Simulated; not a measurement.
# Se4Ir4Nb4, PBE: a self-consistent calculation at fixed positions

Program: an electronic-structure code (development build), plane waves with its own PAW datasets. The cell is a known structure type with other elements put in, then strained and with its atoms displaced. It was generated, and needn't be a real material.

## Input

Lengths are in Å, energies in eV and positions fractional. Keys for the starting density, mixing and convergence are left out.

```yaml
crystal:
  lattice:
    - [6.680219, -0.112096, 0.082606]
    - [-0.065806, 3.901306, -0.002611]
    - [0.094357, -0.00508, 7.88393]
  atoms:
    - { symbol: Se, position: [0.160129, 0.268385, 0.551207] }
    - { symbol: Se, position: [0.328971, 0.756821, 0.05358] }
    - { symbol: Se, position: [0.641011, 0.304055, 0.926946] }
    - { symbol: Se, position: [0.843969, 0.706033, 0.444689] }
    - { symbol: Ir, position: [0.766541, 0.293888, 0.647746] }
    - { symbol: Ir, position: [0.716584, 0.764034, 0.141828] }
    - { symbol: Ir, position: [0.294879, 0.234416, 0.891281] }
    - { symbol: Ir, position: [0.204045, 0.803536, 0.368668] }
    - { symbol: Nb, position: [0.040043, 0.268664, 0.162502] }
    - { symbol: Nb, position: [0.487453, 0.790303, 0.662613] }
    - { symbol: Nb, position: [0.538102, 0.248192, 0.324635] }
    - { symbol: Nb, position: [0.962712, 0.742057, 0.822053] }
kpoints:
  mp_grid: { grid: [3, 5, 3], shift: [0.5, 0.5, 0.0] }
magnetization:
  spin_polarized: false
scf:
  occupations: { method: cold, width: 0.0306 }
  lower_state_search: "off"
hamiltonian:
  pseudopotentials: { kind: paw }
  xc: pbe
basis:
  ecutwfc: 420
```

## Result

- Free energy: -87823.7937 eV per cell, -7318.6495 eV per atom (its zero depends on the PAW datasets)
- Energy extrapolated to zero smearing: -87823.7942 eV per cell
- Valence electrons: 184
- k-points at the start of the run: 23
- Spin: not polarised

Electrons near each atom are the smooth valence density's integral over a sphere (radii in Å: Se 1.40, Ir 1.40, Nb 1.40). The spheres may overlap, only waves up to 11 Å⁻¹ are summed, and the values aren't ionic charges.

| Atom | Electrons |
|---|---|
| Se 1 | 15.31 |
| Se 2 | 15.56 |
| Se 3 | 15.57 |
| Se 4 | 15.48 |
| Ir 5 | 16.44 |
| Ir 6 | 16.15 |
| Ir 7 | 16.41 |
| Ir 8 | 16.31 |
| Nb 9 | 11.23 |
| Nb 10 | 11.24 |
| Nb 11 | 11.23 |
| Nb 12 | 11.21 |

Long-wave Fourier components of the smooth valence density, as its integral over the cell times exp(-iG·r), in electrons:

| h k l | d, Å | Re | Im |
|---|---|---|---|
| 0 0 1 | 7.882 | 1.09 | 0.13 |
| 1 0 0 | 6.676 | -2.03 | 0.66 |
| 1 0 1 | 5.156 | -21.7 | -6.87 |
| 1 0 -1 | 5.034 | -12.8 | -0.32 |
| 0 0 2 | 3.941 | 14.1 | 1.51 |
| 0 1 0 | 3.900 | -4.58 | -0.13 |
| 0 1 -1 | 3.496 | -21.6 | 2.74 |
| 0 1 1 | 3.494 | 22.3 | -6.41 |
| 1 0 2 | 3.430 | 12.2 | -11.5 |
| 1 -1 0 | 3.418 | -0.92 | -15.9 |
| 1 0 -2 | 3.358 | -11.2 | -10.0 |
| 2 0 0 | 3.338 | -29.7 | -6.30 |
| 1 1 0 | 3.319 | -5.64 | -7.30 |
| 1 -1 1 | 3.151 | 2.06 | -0.90 |

This state isn't known to be the ground state.
